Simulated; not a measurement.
# Tl3AsS3Se, r2SCAN: a self-consistent calculation at fixed positions

Program: an electronic-structure code (development build), plane waves with its own PAW datasets. The cell is a crystal's, with a point defect. It was generated, and needn't be a real material.

## Input

Lengths are in Å, energies in eV and positions fractional. Keys for the starting density, mixing and convergence are left out.

```yaml
crystal:
  lattice:
    - [6.207162, -0.043236, 0.113771]
    - [-1.73897, 6.159407, -0.065261]
    - [-1.580342, -2.333634, 5.566412]
  atoms:
    - { symbol: Tl, position: [0.979122, 0.995245, 0.611851] }
    - { symbol: Tl, position: [0.594423, 0.991878, 0.996928] }
    - { symbol: Tl, position: [0.984539, 0.605212, 0.995764] }
    - { symbol: As, position: [0.447614, 0.448307, 0.438438] }
    - { symbol: S, position: [0.423158, 0.428331, 0.052824] }
    - { symbol: S, position: [0.064811, 0.427924, 0.421214] }
    - { symbol: S, position: [0.424721, 0.062673, 0.422217] }
    - { symbol: Se, position: [0.106494, 0.127638, 0.047179] }
kpoints:
  mp_grid: { grid: [3, 3, 3], shift: [0.0, 0.5, 0.0] }
magnetization:
  spin_polarized: false
scf:
  occupations: { method: fermi_dirac }
  lower_state_search: "off"
hamiltonian:
  pseudopotentials: { kind: paw }
  xc: r2scan
basis:
  ecutwfc: 500
```

## Result

- Free energy: -47434.8109 eV per cell, -5929.3514 eV per atom (its zero depends on the PAW datasets)
- Energy extrapolated to zero smearing: -47434.7727 eV per cell
- Valence electrons: 88
- k-points at the start of the run: 14
- Spin: not polarised

Electrons near each atom are the smooth valence density's integral over a sphere (radii in Å: Tl 1.40, As 1.40, S 1.32, Se 1.40). The spheres may overlap, only waves up to 11 Å⁻¹ are summed, and the values aren't ionic charges.

| Atom | Electrons |
|---|---|
| Tl 1 | 11.31 |
| Tl 2 | 11.16 |
| Tl 3 | 11.15 |
| As 4 | 14.02 |
| S 5 | 5.29 |
| S 6 | 5.25 |
| S 7 | 5.20 |
| Se 8 | 15.27 |

Long-wave Fourier components of the smooth valence density, as its integral over the cell times exp(-iG·r), in electrons:

| h k l | d, Å | Re | Im |
|---|---|---|---|
| 0 1 0 | 5.657 | 6.17 | -12.9 |
| 1 0 0 | 5.592 | 6.93 | -10.9 |
| 0 0 1 | 5.582 | 10.3 | -7.75 |
| 0 1 -1 | 5.093 | 17.8 | -7.29 |
| 1 -1 0 | 5.035 | 19.3 | 2.12 |
| 1 0 -1 | 4.889 | 18.9 | -6.38 |
| 1 -1 1 | 3.807 | -10.7 | -1.39 |
| 1 1 -1 | 3.725 | -18.1 | -11.2 |
| 1 -1 -1 | 3.674 | -10.6 | 1.93 |
| 1 0 1 | 3.404 | 4.96 | 8.60 |
| 1 1 0 | 3.390 | -0.28 | 6.42 |
| 0 1 1 | 3.368 | 4.49 | 8.33 |
| 0 2 -1 | 3.050 | -5.73 | -20.2 |
| 1 -2 0 | 3.023 | -2.84 | 19.6 |

This state isn't known to be the ground state.
